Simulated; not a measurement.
# Pb8La2Eu2, PBE: a self-consistent calculation at fixed positions

Program: an electronic-structure code (development build), plane waves with its own PAW datasets. The cell is disordered. It was generated, and needn't be a real material.

## Input

Lengths are in Å, energies in eV and positions fractional. Keys for the starting density, mixing and convergence are left out.

```yaml
crystal:
  lattice:
    - [8.304754, 0.125797, -1.040538]
    - [-0.332262, 6.4472, -1.585249]
    - [-1.167571, -0.009251, 7.435909]
  atoms:
    - { symbol: Pb, position: [0.581174, 0.466384, 0.04677] }
    - { symbol: Pb, position: [0.82921, 0.919426, 0.891219] }
    - { symbol: Pb, position: [0.251541, 0.830123, 0.284831] }
    - { symbol: Pb, position: [0.167892, 0.918738, 0.844119] }
    - { symbol: Pb, position: [0.948851, 0.56137, 0.05295] }
    - { symbol: Pb, position: [0.237595, 0.307782, 0.150842] }
    - { symbol: Pb, position: [0.980989, 0.113919, 0.294963] }
    - { symbol: Pb, position: [0.748251, 0.267728, 0.702813] }
    - { symbol: La, position: [0.554415, 0.000522, 0.138042] }
    - { symbol: La, position: [0.84966, 0.728157, 0.454761] }
    - { symbol: Eu, position: [0.483183, 0.644019, 0.630182] }
    - { symbol: Eu, position: [0.134877, 0.408493, 0.721942] }
kpoints:
  mp_grid: { grid: [3, 3, 3], shift: [0.5, 0.0, 0.5] }
magnetization:
  spin_polarized: false
scf:
  occupations: { method: fermi_dirac }
  lower_state_search: "off"
hamiltonian:
  pseudopotentials: { kind: paw }
  xc: pbe
basis:
  ecutwfc: 420
```

## Result

- Free energy: -125271.3853 eV per cell, -10439.2821 eV per atom (its zero depends on the PAW datasets)
- Energy extrapolated to zero smearing: -125270.3893 eV per cell
- Valence electrons: 168
- k-points at the start of the run: 14
- Spin: not polarised

Electrons near each atom are the smooth valence density's integral over a sphere (radii in Å: Pb 1.40, La 1.40, Eu 1.40). The spheres may overlap, only waves up to 11 Å⁻¹ are summed, and the values aren't ionic charges.

| Atom | Electrons |
|---|---|
| Pb 1 | 12.09 |
| Pb 2 | 12.22 |
| Pb 3 | 12.10 |
| Pb 4 | 12.15 |
| Pb 5 | 12.20 |
| Pb 6 | 12.12 |
| Pb 7 | 12.16 |
| Pb 8 | 12.08 |
| La 9 | 8.22 |
| La 10 | 8.23 |
| Eu 11 | 14.73 |
| Eu 12 | 14.77 |

Long-wave Fourier components of the smooth valence density, as its integral over the cell times exp(-iG·r), in electrons:

| h k l | d, Å | Re | Im |
|---|---|---|---|
| 1 0 0 | 8.022 | 18.1 | -3.26 |
| 0 0 1 | 7.022 | 21.6 | 4.72 |
| 0 1 0 | 6.453 | -6.57 | 5.10 |
| 1 0 -1 | 6.240 | 14.4 | 2.17 |
| 0 1 -1 | 5.447 | 1.98 | 6.28 |
| 1 -1 0 | 5.219 | 9.52 | 8.82 |
| 1 1 -1 | 4.883 | -7.09 | 1.74 |
| 1 1 0 | 4.857 | 10.9 | -6.81 |
| 1 0 1 | 4.665 | -5.32 | 0.71 |
| 0 1 1 | 4.269 | -0.65 | -17.9 |
| 1 -1 1 | 4.205 | -8.60 | -18.4 |
| 1 -1 -1 | 4.172 | 13.6 | -12.8 |
| 2 0 0 | 4.011 | -3.85 | -9.32 |
| 2 0 -1 | 4.011 | -12.2 | -1.38 |

This state isn't known to be the ground state.
